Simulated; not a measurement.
# Ni2Si2Ca, a composed functional: a self-consistent calculation at fixed positions

Program: an electronic-structure code (development build), plane waves with its own PAW datasets. The cell is a known structure type with other elements put in, at an estimated volume. It was generated, and needn't be a real material.

## Input

Lengths are in Å, energies in eV and positions fractional. Keys for the starting density, mixing and convergence are left out.

```yaml
crystal:
  lattice:
    - [0.0, 3.955372, 0.0]
    - [3.955372, 0.0, 0.0]
    - [1.977686, 1.977686, -4.808294]
  atoms:
    - { symbol: Ni, position: [0.75, 0.25, 0.5] }
    - { symbol: Ni, position: [0.25, 0.75, 0.5] }
    - { symbol: Si, position: [0.375, 0.375, 0.25] }
    - { symbol: Si, position: [0.625, 0.625, 0.75] }
    - { symbol: Ca, position: [0.0, 0.0, 0.0] }
kpoints:
  mp_grid: { grid: [5, 5, 4], shift: [0.0, 0.0, 0.0] }
magnetization:
  spin_polarized: false
scf:
  occupations: { method: gaussian, width: 0.2487 }
  lower_state_search: "off"
hamiltonian:
  pseudopotentials: { kind: paw }
  xc: { exchange: { rpbe: 0.79, pbe: 0.21 }, correlation: pbe }
basis:
  ecutwfc: 420
```

## Result

- Free energy: -14787.2202 eV per cell, -2957.4440 eV per atom (its zero depends on the PAW datasets)
- Energy extrapolated to zero smearing: -14787.1756 eV per cell
- Valence electrons: 54
- k-points at the start of the run: 33
- Spin: not polarised

Electrons near each atom are the smooth valence density's integral over a sphere (radii in Å: Ni 1.38, Si 1.40, Ca 1.40). The spheres may overlap, only waves up to 11 Å⁻¹ are summed, and the values aren't ionic charges.

| Atom | Electrons |
|---|---|
| Ni 1 | 17.94 |
| Ni 2 | 17.94 |
| Si 3 | 3.71 |
| Si 4 | 3.71 |
| Ca 5 | 8.61 |

Long-wave Fourier components of the smooth valence density, as its integral over the cell times exp(-iG·r), in electrons:

| h k l | d, Å | Re | Im |
|---|---|---|---|
| 0 0 1 | 4.808 | -24.4 | 0.00 |
| 0 1 0 | 3.658 | 4.14 | 0.00 |
| 0 1 1 | 3.658 | 4.14 | 0.00 |
| 1 0 0 | 3.658 | 4.14 | 0.00 |
| 1 0 1 | 3.658 | 4.14 | 0.00 |
| 1 1 1 | 2.797 | -19.3 | 0.00 |
| 1 -1 0 | 2.797 | -19.3 | 0.00 |
| 0 1 2 | 2.490 | 5.45 | 0.00 |
| 0 1 -1 | 2.490 | 5.45 | 0.00 |
| 1 0 2 | 2.490 | 5.45 | 0.00 |
| 1 0 -1 | 2.490 | 5.45 | 0.00 |
| 1 1 0 | 2.418 | 28.6 | 0.00 |
| 1 1 2 | 2.418 | 28.6 | 0.00 |
| 1 -1 1 | 2.418 | 28.6 | 0.00 |

This state isn't known to be the ground state.
